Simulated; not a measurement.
# Ni2HSi, HSE06: a self-consistent calculation at fixed positions

Program: an electronic-structure code (development build), plane waves with its own PAW datasets. The cell is a crystal's, with a point defect. It was generated, and needn't be a real material.

## Input

Lengths are in Å, energies in eV and positions fractional. Keys for the starting density, mixing and convergence are left out.

```yaml
crystal:
  lattice:
    - [3.075601, 0.035401, -0.032602]
    - [-1.507142, 2.676211, -0.015327]
    - [-0.05307, -0.059449, 5.064338]
  atoms:
    - { symbol: Ni, position: [0.66308, 0.322105, 0.774881], spin: 2.0 }
    - { symbol: Ni, position: [0.358296, 0.644986, 0.254668], spin: 2.0 }
    - { symbol: H, position: [0.025974, 0.070748, 0.052759] }
    - { symbol: Si, position: [0.150481, 0.075286, 0.549439] }
kpoints:
  mp_grid: { grid: [4, 4, 2], shift: [0, 0, 0] }
magnetization:
  spin_polarized: true
scf:
  occupations: { method: fermi_dirac, width: 0.0133 }
hamiltonian:
  pseudopotentials: { kind: paw }
  xc: hse06
basis:
  ecutwfc: 420
```

## Result

The hybrid ran on the mesh above. Its free energy and density were then corrected to a 7×7×4 mesh, by adding the change that a PBE run showed between the two meshes.

- Free energy: -12325.1813 eV per cell, -3081.2953 eV per atom (its zero depends on the PAW datasets)
- Valence electrons: 41
- k-points at the start of the run: 20
- Spin: collinear, with every site's spin moment under 0.01 μB

Electrons near each atom are the smooth valence density's integral over a sphere (radii in Å: Ni 1.38, H 0.66, Si 1.40). The spheres may overlap, only waves up to 11 Å⁻¹ are summed, and the values aren't ionic charges.

| Atom | Electrons |
|---|---|
| Ni 1 | 18.22 |
| Ni 2 | 17.83 |
| H 3 | 0.55 |
| Si 4 | 5.01 |

Long-wave Fourier components of the smooth valence density, as its integral over the cell times exp(-iG·r), in electrons:

| h k l | d, Å | Re | Im |
|---|---|---|---|
| 0 0 1 | 5.062 | 0.34 | 0.34 |
| 1 0 0 | 2.696 | -14.0 | 0.22 |
| 0 1 0 | 2.693 | -12.4 | -2.10 |
| 1 -1 0 | 2.644 | -8.70 | 1.50 |
| 0 0 2 | 2.531 | -23.6 | 3.85 |
| 1 0 -1 | 2.410 | 19.1 | 0.93 |
| 0 1 -1 | 2.401 | -20.7 | -4.16 |
| 0 1 1 | 2.355 | 19.6 | 0.26 |
| 1 0 1 | 2.351 | -19.6 | 3.24 |
| 1 -1 -1 | 2.350 | -22.3 | 2.13 |
| 1 -1 1 | 2.338 | 20.8 | -5.25 |
| 1 0 -2 | 1.873 | 13.5 | 1.72 |
| 0 1 -2 | 1.866 | 8.25 | 2.47 |
| 1 -1 -2 | 1.835 | 5.46 | 0.38 |

This state isn't known to be the ground state.
